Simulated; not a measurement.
# Ba8Ge4, r2SCAN: a self-consistent calculation at fixed positions

Program: an electronic-structure code (development build), plane waves with its own PAW datasets. The cell is a slab in vacuum. It was generated, and needn't be a real material.

## Input

Lengths are in Å, energies in eV and positions fractional. Keys for the starting density, mixing and convergence are left out.

```yaml
crystal:
  lattice:
    - [10.116428, 0.0, 0.0]
    - [-0.018573, -10.116505, 0.0]
    - [0.0, 0.0, 21.07174481]
  atoms:
    - { symbol: Ba, position: [0.354925, 0.672677, 0.51699518] }
    - { symbol: Ba, position: [0.824073, 0.173695, 0.51127493] }
    - { symbol: Ba, position: [0.987877, 0.81478, 0.40998259] }
    - { symbol: Ba, position: [0.473918, 0.335923, 0.40338378] }
    - { symbol: Ba, position: [0.441503, 0.098812, 0.5543977] }
    - { symbol: Ba, position: [0.723414, 0.583082, 0.48149608] }
    - { symbol: Ba, position: [0.085631, 0.416728, 0.43192865] }
    - { symbol: Ba, position: [0.082557, 0.924473, 0.59661622] }
    - { symbol: Ge, position: [0.161667, 0.103484, 0.46541086] }
    - { symbol: Ge, position: [0.01122, 0.582788, 0.57873179] }
    - { symbol: Ge, position: [0.52631, 0.404286, 0.57029664] }
    - { symbol: Ge, position: [0.668758, 0.920588, 0.45872997] }
kpoints:
  mp_grid: { grid: [2, 2, 1], shift: [0.0, 0.0, 0.0] }
magnetization:
  spin_polarized: false
scf:
  occupations: { method: gaussian, width: 0.0226 }
  lower_state_search: "off"
hamiltonian:
  pseudopotentials: { kind: paw }
  xc: r2scan
efield:
  axis: 3
  dipole_correction: true
basis:
  ecutwfc: 500
```

## Result

- Free energy: -64923.7314 eV per cell, -5410.3109 eV per atom (its zero depends on the PAW datasets)
- Energy extrapolated to zero smearing: -64923.7306 eV per cell
- Valence electrons: 136
- k-points at the start of the run: 4
- Spin: not polarised

Electrons near each atom are the smooth valence density's integral over a sphere (radii in Å: Ba 1.40, Ge 1.40). The spheres may overlap, only waves up to 11 Å⁻¹ are summed, and the values aren't ionic charges.

| Atom | Electrons |
|---|---|
| Ba 1 | 7.32 |
| Ba 2 | 7.35 |
| Ba 3 | 7.32 |
| Ba 4 | 7.31 |
| Ba 5 | 7.35 |
| Ba 6 | 7.36 |
| Ba 7 | 7.35 |
| Ba 8 | 7.32 |
| Ge 9 | 12.70 |
| Ge 10 | 12.53 |
| Ge 11 | 12.67 |
| Ge 12 | 12.64 |

Long-wave Fourier components of the smooth valence density, as its integral over the cell times exp(-iG·r), in electrons:

| h k l | d, Å | Re | Im |
|---|---|---|---|
| 0 0 1 | 21.072 | -123 | 0.64 |
| 0 0 2 | 10.536 | 89.9 | -1.27 |
| 0 1 0 | 10.117 | -1.88 | -3.25 |
| 1 0 0 | 10.116 | 4.75 | -1.52 |
| 0 1 1 | 9.120 | -1.52 | -1.75 |
| 0 1 -1 | 9.120 | 2.65 | 8.39 |
| 1 0 1 | 9.120 | -0.81 | -0.22 |
| 1 0 -1 | 9.120 | -5.43 | 0.85 |
| 0 1 2 | 7.297 | 5.65 | 7.06 |
| 0 1 -2 | 7.297 | 0.09 | -13.9 |
| 1 0 2 | 7.297 | -4.83 | 4.84 |
| 1 0 -2 | 7.297 | 2.97 | 0.41 |
| 1 -1 0 | 7.160 | 11.8 | -18.0 |
| 1 1 0 | 7.147 | -1.01 | 14.6 |

This state isn't known to be the ground state.
